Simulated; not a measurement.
# Ho4Sb4Ag4, a composed functional: a self-consistent calculation at fixed positions

Program: an electronic-structure code (development build), plane waves with its own PAW datasets. The cell is a known structure type with other elements put in, at an estimated volume. It was generated, and needn't be a real material.

## Input

Lengths are in Å, energies in eV and positions fractional. Keys for the starting density, mixing and convergence are left out.

```yaml
crystal:
  lattice:
    - [7.815199, 0.0, 0.0]
    - [0.0, 4.678338, 0.0]
    - [0.0, 0.0, 8.534834]
  atoms:
    - { symbol: Ho, position: [0.0177, 0.25, 0.6959] }
    - { symbol: Ho, position: [0.4823, 0.75, 0.1959] }
    - { symbol: Ho, position: [0.5177, 0.25, 0.8041] }
    - { symbol: Ho, position: [0.9823, 0.75, 0.3041] }
    - { symbol: Sb, position: [0.2595, 0.25, 0.3905] }
    - { symbol: Sb, position: [0.2405, 0.75, 0.8905] }
    - { symbol: Sb, position: [0.7595, 0.25, 0.1095] }
    - { symbol: Sb, position: [0.7405, 0.75, 0.6095] }
    - { symbol: Ag, position: [0.1454, 0.25, 0.0647] }
    - { symbol: Ag, position: [0.3546, 0.75, 0.5647] }
    - { symbol: Ag, position: [0.6454, 0.25, 0.4353] }
    - { symbol: Ag, position: [0.8546, 0.75, 0.9353] }
kpoints:
  mp_grid: { grid: [3, 4, 2], shift: [0.5, 0.0, 0.0] }
magnetization:
  spin_polarized: false
scf:
  occupations: { method: fermi_dirac }
  lower_state_search: "off"
hamiltonian:
  pseudopotentials: { kind: paw }
  xc: { exchange: pbe, correlation: pbe }
basis:
  ecutwfc: 420
```

## Result

- Free energy: -101576.5999 eV per cell, -8464.7167 eV per atom (its zero depends on the PAW datasets)
- Energy extrapolated to zero smearing: -101575.1599 eV per cell
- Valence electrons: 220
- k-points at the start of the run: 12
- Spin: not polarised

Electrons near each atom are the smooth valence density's integral over a sphere (radii in Å: Ho 1.40, Sb 1.40, Ag 1.40). The spheres may overlap, only waves up to 11 Å⁻¹ are summed, and the values aren't ionic charges.

| Atom | Electrons |
|---|---|
| Ho 1 | 18.88 |
| Ho 2 | 18.88 |
| Ho 3 | 18.88 |
| Ho 4 | 18.88 |
| Sb 5 | 13.19 |
| Sb 6 | 13.19 |
| Sb 7 | 13.19 |
| Sb 8 | 13.19 |
| Ag 9 | 18.04 |
| Ag 10 | 18.04 |
| Ag 11 | 18.04 |
| Ag 12 | 18.04 |

Long-wave Fourier components of the smooth valence density, as its integral over the cell times exp(-iG·r), in electrons:

| h k l | d, Å | Re | Im |
|---|---|---|---|
| 1 0 1 | 5.764 | 16.0 | 0.00 |
| 1 0 -1 | 5.764 | 16.0 | 0.00 |
| 0 0 2 | 4.267 | -0.12 | 0.00 |
| 0 1 1 | 4.102 | 8.80 | 0.00 |
| 0 1 -1 | 4.102 | -8.80 | 0.00 |
| 2 0 0 | 3.908 | 3.89 | 0.00 |
| 1 0 2 | 3.745 | 3.50 | 0.00 |
| 1 0 -2 | 3.745 | -3.50 | 0.00 |
| 1 1 1 | 3.632 | -7.48 | 0.00 |
| 1 1 -1 | 3.632 | -7.48 | 0.00 |
| 1 -1 1 | 3.632 | 7.48 | 0.00 |
| 1 -1 -1 | 3.632 | 7.48 | 0.00 |
| 2 0 1 | 3.553 | -5.89 | 0.00 |
| 2 0 -1 | 3.553 | 5.89 | 0.00 |

This state isn't known to be the ground state.
